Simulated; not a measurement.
# Ir3C, PBE: a self-consistent calculation at fixed positions

Program: an electronic-structure code (development build), plane waves with its own PAW datasets. The cell is a known structure type with other elements put in, at an estimated volume. It was generated, and needn't be a real material.

## Input

Lengths are in Å, energies in eV and positions fractional. Keys for the starting density, mixing and convergence are left out.

```yaml
crystal:
  lattice:
    - [3.696567, 0.0, 0.0]
    - [0.0, 3.696567, 0.0]
    - [0.0, 0.0, 3.696567]
  atoms:
    - { symbol: Ir, position: [0.0, 0.5, 0.5] }
    - { symbol: Ir, position: [0.5, 0.0, 0.5] }
    - { symbol: Ir, position: [0.5, 0.5, 0.0] }
    - { symbol: C, position: [0.0, 0.0, 0.0] }
kpoints:
  mp_grid: { grid: [5, 5, 5], shift: [0.0, 0.0, 0.0] }
magnetization:
  spin_polarized: false
scf:
  occupations: { method: gaussian, width: 0.1441 }
  lower_state_search: "off"
hamiltonian:
  pseudopotentials: { kind: paw }
  xc: pbe
basis:
  ecutwfc: 420
```

## Result

- Free energy: -36050.6147 eV per cell, -9012.6537 eV per atom (its zero depends on the PAW datasets)
- Energy extrapolated to zero smearing: -36050.5963 eV per cell
- Valence electrons: 55
- k-points at the start of the run: 10
- Spin: not polarised

Electrons near each atom are the smooth valence density's integral over a sphere (radii in Å: Ir 1.40, C 1.06). The spheres may overlap, only waves up to 11 Å⁻¹ are summed, and the values aren't ionic charges.

| Atom | Electrons |
|---|---|
| Ir 1 | 16.31 |
| Ir 2 | 16.31 |
| Ir 3 | 16.31 |
| C 4 | 3.24 |

Long-wave Fourier components of the smooth valence density, as its integral over the cell times exp(-iG·r), in electrons:

| h k l | d, Å | Re | Im |
|---|---|---|---|
| 0 0 1 | 3.697 | -9.08 | 0.00 |
| 0 1 0 | 3.697 | -9.08 | 0.00 |
| 1 0 0 | 3.697 | -9.08 | 0.00 |
| 0 1 1 | 2.614 | -6.71 | 0.00 |
| 0 1 -1 | 2.614 | -6.71 | 0.00 |
| 1 0 1 | 2.614 | -6.71 | 0.00 |
| 1 0 -1 | 2.614 | -6.71 | 0.00 |
| 1 1 0 | 2.614 | -6.71 | 0.00 |
| 1 -1 0 | 2.614 | -6.71 | 0.00 |
| 1 1 1 | 2.134 | 20.3 | 0.00 |
| 1 1 -1 | 2.134 | 20.3 | 0.00 |
| 1 -1 1 | 2.134 | 20.3 | 0.00 |
| 1 -1 -1 | 2.134 | 20.3 | 0.00 |
| 0 0 2 | 1.848 | 15.4 | 0.00 |

This state isn't known to be the ground state.
